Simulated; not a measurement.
# Ga4Cl4Te4, r2SCAN with spin-orbit coupling: a self-consistent calculation at fixed positions

Program: an electronic-structure code (development build), plane waves with its own PAW datasets. The cell matches entry 7221395 of the Crystallography Open Database, at 1.027 times its volume per atom.

## Input

Lengths are in Å, energies in eV and positions fractional. Keys for the starting density, mixing and convergence are left out.

```yaml
crystal:
  lattice:
    - [5.904052, 0.0, 0.0]
    - [0.0, 14.594671, 0.0]
    - [0.0, 0.0, 4.118308]
  atoms:
    - { symbol: Ga, position: [0.0208, 0.3135, 0.0] }
    - { symbol: Ga, position: [0.9792, 0.6865, 0.0] }
    - { symbol: Ga, position: [0.5208, 0.1865, 0.5] }
    - { symbol: Ga, position: [0.4792, 0.8135, 0.5] }
    - { symbol: Cl, position: [0.2636, 0.428, 0.0] }
    - { symbol: Cl, position: [0.7364, 0.572, 0.0] }
    - { symbol: Cl, position: [0.7636, 0.072, 0.5] }
    - { symbol: Cl, position: [0.2364, 0.928, 0.5] }
    - { symbol: Te, position: [0.245, 0.1563, 0.0] }
    - { symbol: Te, position: [0.755, 0.8437, 0.0] }
    - { symbol: Te, position: [0.745, 0.3437, 0.5] }
    - { symbol: Te, position: [0.255, 0.6563, 0.5] }
kpoints:
  mp_grid: { grid: [3, 2, 5], shift: [0.0, 0.5, 0.0] }
magnetization:
  noncollinear: true
  spin_orbit: true
scf:
  occupations: { method: cold, width: 0.0142 }
hamiltonian:
  pseudopotentials: { kind: paw_fr }
  xc: r2scan
basis:
  ecutwfc: 500
```

## Result

- Free energy: -47427.8409 eV per cell, -3952.3201 eV per atom (its zero depends on the PAW datasets)
- Energy extrapolated to zero smearing: -47427.8409 eV per cell
- Valence electrons: 144
- k-points at the start of the run: 6
- Spin: spinor wavefunctions, with every site's spin moment under 0.01 μB

Electrons near each atom are the smooth valence density's integral over a sphere (radii in Å: Ga 1.40, Cl 1.28, Te 1.40). The spheres may overlap, only waves up to 11 Å⁻¹ are summed, and the values aren't ionic charges.

| Atom | Electrons |
|---|---|
| Ga 1 | 12.10 |
| Ga 2 | 12.10 |
| Ga 3 | 12.10 |
| Ga 4 | 12.10 |
| Cl 5 | 6.23 |
| Cl 6 | 6.23 |
| Cl 7 | 6.23 |
| Cl 8 | 6.23 |
| Te 9 | 14.15 |
| Te 10 | 14.15 |
| Te 11 | 14.15 |
| Te 12 | 14.15 |

Long-wave Fourier components of the smooth valence density, as its integral over the cell times exp(-iG·r), in electrons:

| h k l | d, Å | Re | Im |
|---|---|---|---|
| 0 2 0 | 7.297 | -39.7 | 0.00 |
| 1 1 0 | 5.473 | -14.7 | 0.00 |
| 1 -1 0 | 5.473 | -14.7 | 0.00 |
| 1 2 0 | 4.590 | -25.1 | 0.00 |
| 1 -2 0 | 4.590 | 25.1 | 0.00 |
| 0 1 1 | 3.963 | -7.37 | 0.00 |
| 0 1 -1 | 3.963 | -7.37 | 0.00 |
| 1 3 0 | 3.755 | 35.8 | 0.00 |
| 1 -3 0 | 3.755 | 35.8 | 0.00 |
| 0 4 0 | 3.649 | -35.7 | 0.00 |
| 1 0 1 | 3.378 | 38.0 | 0.00 |
| 1 0 -1 | 3.378 | 38.0 | 0.00 |
| 1 1 1 | 3.291 | -45.2 | 0.00 |
| 1 1 -1 | 3.291 | -45.2 | 0.00 |

This state isn't known to be the ground state.
